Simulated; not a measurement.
# YKS2, LDA: a self-consistent calculation at fixed positions

Program: an electronic-structure code (development build), plane waves with its own PAW datasets. The cell is a slab in vacuum. It was generated, and needn't be a real material.

## Input

Lengths are in Å, energies in eV and positions fractional. Keys for the starting density, mixing and convergence are left out.

```yaml
crystal:
  lattice:
    - [3.96106, 0.0, 0.0]
    - [2.20788, -7.416649, 0.0]
    - [0.0, 0.0, 18.10963372]
  atoms:
    - { symbol: "Y", position: [0.958397, 0.575497, 0.57628408] }
    - { symbol: K, position: [0.129018, 0.028785, 0.46561912] }
    - { symbol: S, position: [0.504739, 0.376119, 0.51675591] }
    - { symbol: S, position: [0.782325, 0.758806, 0.42371592] }
kpoints:
  mp_grid: { grid: [5, 3, 1], shift: [0.5, 0.0, 0.0] }
magnetization:
  spin_polarized: false
scf:
  occupations: { method: fermi_dirac }
hamiltonian:
  pseudopotentials: { kind: paw }
  xc: lda
basis:
  ecutwfc: 420
```

## Result

- Free energy: -6982.2088 eV per cell, -1745.5522 eV per atom (its zero depends on the PAW datasets)
- Energy extrapolated to zero smearing: -6982.1435 eV per cell
- Valence electrons: 32
- k-points at the start of the run: 8
- Spin: not polarised

Electrons near each atom are the smooth valence density's integral over a sphere (radii in Å: Y 1.40, K 1.40, S 1.32). The spheres may overlap, only waves up to 11 Å⁻¹ are summed, and the values aren't ionic charges.

| Atom | Electrons |
|---|---|
| Y 1 | 8.78 |
| K 2 | 7.86 |
| S 3 | 5.21 |
| S 4 | 5.01 |

Long-wave Fourier components of the smooth valence density, as its integral over the cell times exp(-iG·r), in electrons:

| h k l | d, Å | Re | Im |
|---|---|---|---|
| 0 0 1 | 18.110 | -29.2 | 0.76 |
| 0 0 2 | 9.055 | 21.9 | -1.01 |
| 0 1 0 | 7.417 | -4.08 | 4.44 |
| 0 1 1 | 6.863 | 4.02 | -9.10 |
| 0 1 -1 | 6.863 | 2.46 | 2.45 |
| 0 0 3 | 6.037 | -12.8 | 0.62 |
| 0 1 2 | 5.738 | -2.39 | 10.6 |
| 0 1 -2 | 5.738 | 0.19 | -9.53 |
| 0 1 3 | 4.682 | -0.10 | -9.24 |
| 0 1 -3 | 4.682 | -2.77 | 14.7 |
| 0 0 4 | 4.527 | 4.50 | 0.25 |
| 0 1 4 | 3.864 | 2.46 | 6.41 |
| 0 1 -4 | 3.864 | 4.45 | -16.8 |
| 1 1 0 | 3.855 | -3.92 | -0.12 |

This state isn't known to be the ground state.
